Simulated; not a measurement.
# O8Ge4, r2SCAN: a self-consistent calculation at fixed positions

Program: an electronic-structure code (development build), plane waves with its own PAW datasets. The cell matches entry 1525833 of the Crystallography Open Database, at 1.033 times its volume per atom.

## Input

Lengths are in Å, energies in eV and positions fractional. Keys for the starting density, mixing and convergence are left out.

```yaml
crystal:
  lattice:
    - [4.62895128, 0.0, 0.0]
    - [0.0, 4.14009715, 0.0]
    - [0.0, 0.0, 5.1432792]
  atoms:
    - { symbol: O, position: [0.2394, 0.892, 0.4221] }
    - { symbol: O, position: [0.2606, 0.608, 0.9221] }
    - { symbol: O, position: [0.7394, 0.608, 0.5779] }
    - { symbol: O, position: [0.7606, 0.892, 0.0779] }
    - { symbol: O, position: [0.7606, 0.108, 0.5779] }
    - { symbol: O, position: [0.7394, 0.392, 0.0779] }
    - { symbol: O, position: [0.2606, 0.392, 0.4221] }
    - { symbol: O, position: [0.2394, 0.108, 0.9221] }
    - { symbol: Ge, position: [0.5, 0.6613, 0.25] }
    - { symbol: Ge, position: [0.0, 0.8387, 0.75] }
    - { symbol: Ge, position: [0.5, 0.3387, 0.75] }
    - { symbol: Ge, position: [0.0, 0.1613, 0.25] }
kpoints:
  mp_grid: { grid: [4, 4, 4], shift: [0.5, 0.0, 0.0] }
magnetization:
  spin_polarized: false
scf:
  occupations: { method: fermi_dirac }
  lower_state_search: "off"
hamiltonian:
  pseudopotentials: { kind: paw }
  xc: r2scan
basis:
  ecutwfc: 500
```

## Result

- Free energy: -21749.4996 eV per cell, -1812.4583 eV per atom (its zero depends on the PAW datasets)
- Energy extrapolated to zero smearing: -21749.4959 eV per cell
- Valence electrons: 104
- k-points at the start of the run: 18
- Spin: not polarised

Electrons near each atom are the smooth valence density's integral over a sphere (radii in Å: O 0.95, Ge 1.40). The spheres may overlap, only waves up to 11 Å⁻¹ are summed, and the values aren't ionic charges.

| Atom | Electrons |
|---|---|
| O 1 | 5.99 |
| O 2 | 5.99 |
| O 3 | 5.99 |
| O 4 | 5.99 |
| O 5 | 5.99 |
| O 6 | 5.99 |
| O 7 | 5.99 |
| O 8 | 5.99 |
| Ge 9 | 15.08 |
| Ge 10 | 15.08 |
| Ge 11 | 15.08 |
| Ge 12 | 15.08 |

Long-wave Fourier components of the smooth valence density, as the integral over the cell of the density times exp(-iG·r), in electrons:

| h k l | d, Å | Re | Im |
|---|---|---|---|
| 1 1 0 | 3.086 | 22.2 | 0.00 |
| 1 -1 0 | 3.086 | 22.2 | 0.00 |
| 1 1 1 | 2.646 | -29.2 | 0.00 |
| 1 1 -1 | 2.646 | 29.2 | 0.00 |
| 1 -1 1 | 2.646 | 29.2 | 0.00 |
| 1 -1 -1 | 2.646 | -29.2 | 0.00 |
| 0 0 2 | 2.572 | -16.6 | 0.00 |
| 2 0 0 | 2.314 | 3.19 | 0.00 |
| 1 0 2 | 2.248 | 24.0 | 0.00 |
| 1 0 -2 | 2.248 | -24.0 | 0.00 |
| 0 2 0 | 2.070 | -7.74 | 0.00 |
| 1 1 2 | 1.976 | -14.9 | 0.00 |
| 1 1 -2 | 1.976 | -14.9 | 0.00 |
| 1 -1 2 | 1.976 | -14.9 | 0.00 |

This state isn't known to be the ground state.
